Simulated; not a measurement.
# Cu2La2Se2O2, PBE +U: a self-consistent calculation at fixed positions

Program: an electronic-structure code (development build), plane waves with its own PAW datasets. The cell is strained, with displaced atoms. It was generated, and needn't be a real material.

## Input

Lengths are in Å, energies in eV and positions fractional. Keys for the starting density, mixing and convergence are left out.

```yaml
crystal:
  lattice:
    - [4.251315, -0.014865, -0.206291]
    - [-0.014865, 4.203225, -0.048724]
    - [-0.446223, -0.105394, 8.551252]
  atoms:
    - { symbol: Cu, position: [0.227021, 0.789064, 0.500074] }
    - { symbol: Cu, position: [0.758626, 0.239369, 0.499368] }
    - { symbol: La, position: [0.233426, 0.255528, 0.147136] }
    - { symbol: La, position: [0.758704, 0.727269, 0.853516] }
    - { symbol: Se, position: [0.241195, 0.263808, 0.673852] }
    - { symbol: Se, position: [0.745152, 0.751609, 0.32498] }
    - { symbol: O, position: [0.247079, 0.758727, 0.010383] }
    - { symbol: O, position: [0.732258, 0.26768, 0.000755] }
kpoints:
  mp_grid: { grid: [4, 4, 2], shift: [0.0, 0.5, 0.5] }
magnetization:
  spin_polarized: true
scf:
  occupations: { method: gaussian, width: 0.0347 }
hamiltonian:
  pseudopotentials: { kind: paw }
  xc: pbe
  hubbard:
    projectors: all-electron-ortho-atomic
    sites: [{ species: Cu, l: d, u_eff: 4.48 }]
basis:
  ecutwfc: 420
```

## Result

- Free energy: -37833.3663 eV per cell, -4729.1708 eV per atom (its zero depends on the PAW datasets)
- Energy extrapolated to zero smearing: -37833.3663 eV per cell
- Valence electrons: 104
- k-points at the start of the run: 16
- Spin: collinear, with every site's spin moment under 0.01 μB

Electrons near each atom are the smooth valence density's integral over a sphere (radii in Å: Cu 1.40, La 1.40, Se 1.40, O 0.95). The spheres may overlap, only waves up to 11 Å⁻¹ are summed, and the values aren't ionic charges.

| Atom | Electrons |
|---|---|
| Cu 1 | 18.50 |
| Cu 2 | 18.50 |
| La 3 | 8.20 |
| La 4 | 8.20 |
| Se 5 | 15.13 |
| Se 6 | 15.12 |
| O 7 | 5.66 |
| O 8 | 5.66 |

Long-wave Fourier components of the smooth valence density, as its integral over the cell times exp(-iG·r), in electrons:

| h k l | d, Å | Re | Im |
|---|---|---|---|
| 0 0 1 | 8.518 | -27.3 | -0.56 |
| 0 0 2 | 4.259 | 25.1 | -0.74 |
| 1 0 0 | 4.235 | 4.07 | 0.15 |
| 0 1 0 | 4.202 | 2.68 | -0.45 |
| 1 0 -1 | 3.954 | -16.3 | -0.79 |
| 0 1 -1 | 3.806 | -18.9 | 2.07 |
| 0 1 1 | 3.732 | 8.12 | -1.06 |
| 1 0 1 | 3.648 | 9.78 | 0.65 |
| 1 0 -2 | 3.166 | 29.7 | 1.05 |
| 0 1 -2 | 3.029 | 29.9 | -0.95 |
| 1 -1 0 | 2.996 | -7.42 | -3.39 |
| 1 1 0 | 2.970 | 8.56 | -1.95 |
| 0 1 2 | 2.955 | -19.4 | -0.10 |
| 1 1 -1 | 2.884 | -14.1 | 1.00 |

This state isn't known to be the ground state.
